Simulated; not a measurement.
# F6Cl2, a composed functional: a self-consistent calculation at fixed positions

Program: an electronic-structure code (development build), plane waves with its own PAW datasets. The cell is a known structure type with other elements put in, at an estimated volume. It was generated, and needn't be a real material.

## Input

Lengths are in Å, energies in eV and positions fractional. Keys for the starting density, mixing and convergence are left out.

```yaml
crystal:
  lattice:
    - [2.579742, 3.545628, 0.0]
    - [2.579742, -3.545628, 0.0]
    - [0.0, 0.0, -6.430183]
  atoms:
    - { symbol: F, position: [0.1177, 0.8823, 0.032] }
    - { symbol: F, position: [0.8823, 0.1177, 0.532] }
    - { symbol: F, position: [0.5642, 0.4358, 0.7832] }
    - { symbol: F, position: [0.4358, 0.5642, 0.2832] }
    - { symbol: F, position: [0.2412, 0.7588, 0.6948] }
    - { symbol: F, position: [0.7588, 0.2412, 0.1948] }
    - { symbol: Cl, position: [0.3415, 0.6585, 0.928] }
    - { symbol: Cl, position: [0.6585, 0.3415, 0.428] }
kpoints:
  mp_grid: { grid: [3, 3, 2], shift: [0, 0, 0] }
magnetization:
  spin_polarized: false
scf:
  occupations: { method: gaussian, width: 0.0274 }
hamiltonian:
  pseudopotentials: { kind: paw }
  xc: { preset: r2scan0, exx: 0.08 }
basis:
  ecutwfc: 500
```

## Result

The hybrid ran on the mesh above. Its free energy and density were then corrected to a 4×4×3 mesh, by adding the change that an r2SCAN run showed between the two meshes.

- Free energy: -7012.0009 eV per cell, -876.5001 eV per atom (its zero depends on the PAW datasets)
- Valence electrons: 56
- k-points at the start of the run: 8
- Spin: not polarised

Electrons near each atom are the smooth valence density's integral over a sphere (radii in Å: F 0.96, Cl 1.28). The spheres may overlap, only waves up to 11 Å⁻¹ are summed, and the values aren't ionic charges.

| Atom | Electrons |
|---|---|
| F 1 | 6.69 |
| F 2 | 6.69 |
| F 3 | 6.67 |
| F 4 | 6.67 |
| F 5 | 6.69 |
| F 6 | 6.69 |
| Cl 7 | 6.70 |
| Cl 8 | 6.70 |

Long-wave Fourier components of the smooth valence density, as the integral over the cell of the density times exp(-iG·r), in electrons:

| h k l | d, Å | Re | Im |
|---|---|---|---|
| 0 1 0 | 4.172 | -6.41 | 0.00 |
| 1 0 0 | 4.172 | -6.41 | 0.00 |
| 1 -1 0 | 3.546 | -5.34 | 0.00 |
| 0 1 1 | 3.500 | -7.45 | 8.48 |
| 0 1 -1 | 3.500 | 7.45 | 8.48 |
| 1 0 1 | 3.500 | 7.45 | -8.48 |
| 1 0 -1 | 3.500 | -7.45 | -8.48 |
| 0 0 2 | 3.215 | -4.12 | -1.45 |
| 1 -1 1 | 3.105 | 4.13 | -6.50 |
| 1 -1 -1 | 3.105 | -4.13 | -6.50 |
| 1 1 0 | 2.580 | 33.8 | 0.00 |
| 0 1 2 | 2.547 | 12.7 | -8.85 |
| 0 1 -2 | 2.547 | 12.7 | 8.85 |
| 1 0 2 | 2.547 | 12.7 | -8.85 |

This state isn't known to be the ground state.
